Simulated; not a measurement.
# NaCeSe2P, r2SCAN +U: a self-consistent calculation at fixed positions

Program: an electronic-structure code (development build), plane waves with its own PAW datasets. The cell is a crystal's, with a point defect. It was generated, and needn't be a real material.

## Input

Lengths are in Å, energies in eV and positions fractional. Keys for the starting density, mixing and convergence are left out.

```yaml
crystal:
  lattice:
    - [2.184193, 3.778148, -0.002213]
    - [-2.186707, 3.7796, -0.00531]
    - [0.006292, -2.526896, 7.718815]
  atoms:
    - { symbol: Na, position: [0.029023, 0.990952, 0.983857] }
    - { symbol: Ce, position: [0.488301, 0.526709, 0.519767], spin: 1.0 }
    - { symbol: Se, position: [0.216878, 0.261113, 0.717988] }
    - { symbol: Se, position: [0.780931, 0.738075, 0.287146] }
    - { symbol: P, position: [0.3992, 0.352776, 0.124527] }
kpoints:
  mp_grid: { grid: [5, 5, 3], shift: [0.0, 0.0, 0.0] }
magnetization:
  spin_polarized: true
scf:
  occupations: { method: fermi_dirac }
hamiltonian:
  pseudopotentials: { kind: paw }
  xc: r2scan
  hubbard:
    projectors: all-electron-ortho-atomic
    sites: [{ species: Ce, l: f, u_eff: 5.24 }]
    double_counting: amf
basis:
  ecutwfc: 500
```

## Result

- Free energy: -19799.9120 eV per cell, -3959.9824 eV per atom (its zero depends on the PAW datasets)
- Energy extrapolated to zero smearing: -19799.8651 eV per cell
- Valence electrons: 58
- k-points at the start of the run: 38
- Spin: collinear
- Total spin moment of the cell: about 2.7 μB

Electrons near each atom are the smooth valence density's integral over a sphere (radii in Å: Na 1.40, Ce 1.40, Se 1.40, P 1.39). The spheres may overlap, only waves up to 11 Å⁻¹ are summed, and the values aren't ionic charges. The spin moments are the program's own, from other spheres that don't overlap.

| Atom | Electrons | Spin moment, μB |
|---|---|---|
| Na 1 | 8.31 | 0.05 |
| Ce 2 | 9.29 | 1.07 |
| Se 3 | 15.13 | 0.01 |
| Se 4 | 14.99 | 0.22 |
| P 5 | 4.19 | 0.67 |

Eigenvalues of the Hubbard occupation matrices (spin up; spin down):

- Ce 2 4f: 0.01 0.01 0.01 0.03 0.03 0.05 1.00; 0.00 0.01 0.01 0.01 0.02 0.02 0.03

Long-wave Fourier components of the smooth valence density, as its integral over the cell times exp(-iG·r), in electrons:

| h k l | d, Å | Re | Im |
|---|---|---|---|
| 0 0 1 | 7.716 | -5.06 | -0.81 |
| 0 0 2 | 3.858 | -9.34 | -2.10 |
| 0 1 0 | 3.734 | -2.30 | -0.75 |
| 1 0 0 | 3.733 | 3.75 | -3.38 |
| 1 1 -1 | 3.731 | 1.18 | 0.23 |
| 0 1 -1 | 3.600 | -9.87 | -3.44 |
| 1 0 -1 | 3.595 | -12.0 | -3.79 |
| 1 1 0 | 3.590 | -11.1 | 0.76 |
| 1 1 -2 | 3.167 | 30.9 | -0.55 |
| 1 0 1 | 3.167 | 30.4 | -0.63 |
| 0 1 1 | 3.164 | 31.9 | -0.92 |
| 0 1 -2 | 2.933 | 13.9 | -1.88 |
| 1 0 -2 | 2.929 | 7.87 | -4.93 |
| 1 1 1 | 2.925 | 10.8 | 1.84 |

This state isn't known to be the ground state. An open f shell has many self-consistent states, and a run often ends in a higher one.
